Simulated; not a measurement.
# As2In2Na2, a composed functional: a self-consistent calculation at fixed positions

Program: an electronic-structure code (development build), plane waves with its own PAW datasets. The cell is a known structure type with other elements put in, then strained and with its atoms displaced. It was generated, and needn't be a real material.

## Input

Lengths are in Å, energies in eV and positions fractional. Keys for the starting density, mixing and convergence are left out.

```yaml
crystal:
  lattice:
    - [4.640085, -0.130888, -0.064697]
    - [-0.130888, 4.266389, -0.086347]
    - [-0.104434, -0.139383, 7.981139]
  atoms:
    - { symbol: As, position: [0.265574, 0.278298, 0.214215] }
    - { symbol: As, position: [0.803036, 0.762321, 0.802571] }
    - { symbol: In, position: [0.701548, 0.263979, 0.012136] }
    - { symbol: In, position: [0.250462, 0.735933, 0.019415] }
    - { symbol: Na, position: [0.246292, 0.279984, 0.626927] }
    - { symbol: Na, position: [0.752086, 0.761606, 0.356968] }
kpoints:
  mp_grid: { grid: [4, 4, 3], shift: [0.0, 0.0, 0.5] }
magnetization:
  spin_polarized: false
scf:
  occupations: { method: cold, width: 0.0547 }
  lower_state_search: "off"
hamiltonian:
  pseudopotentials: { kind: paw }
  xc: { exchange: r2scan, correlation: pbesol }
basis:
  ecutwfc: 500
```

## Result

- Free energy: -23963.6994 eV per cell, -3993.9499 eV per atom (its zero depends on the PAW datasets)
- Energy extrapolated to zero smearing: -23963.6984 eV per cell
- Valence electrons: 74
- k-points at the start of the run: 26
- Spin: not polarised

Electrons near each atom are the smooth valence density's integral over a sphere (radii in Å: As 1.40, In 1.40, Na 1.40). The spheres may overlap, only waves up to 11 Å⁻¹ are summed, and the values aren't ionic charges.

| Atom | Electrons |
|---|---|
| As 1 | 14.17 |
| As 2 | 14.05 |
| In 3 | 11.52 |
| In 4 | 11.59 |
| Na 5 | 8.16 |
| Na 6 | 8.18 |

Long-wave Fourier components of the smooth valence density, as its integral over the cell times exp(-iG·r), in electrons:

| h k l | d, Å | Re | Im |
|---|---|---|---|
| 0 0 1 | 7.974 | 20.2 | -3.30 |
| 1 0 0 | 4.633 | 0.15 | -1.10 |
| 0 1 0 | 4.259 | -3.78 | 0.30 |
| 1 0 -1 | 4.057 | 9.65 | -3.92 |
| 0 0 2 | 3.987 | -3.85 | -1.70 |
| 1 0 1 | 3.957 | -13.5 | 6.25 |
| 0 1 -1 | 3.819 | 9.92 | 0.01 |
| 0 1 1 | 3.697 | -11.9 | 3.23 |
| 1 -1 0 | 3.233 | 18.8 | -2.32 |
| 1 0 -2 | 3.066 | 20.2 | -2.78 |
| 1 1 0 | 3.046 | -17.2 | 10.8 |
| 1 -1 1 | 3.006 | -15.4 | -3.72 |
| 1 -1 -1 | 2.986 | -20.0 | -4.35 |
| 1 0 2 | 2.980 | -27.9 | 2.68 |

This state isn't known to be the ground state.
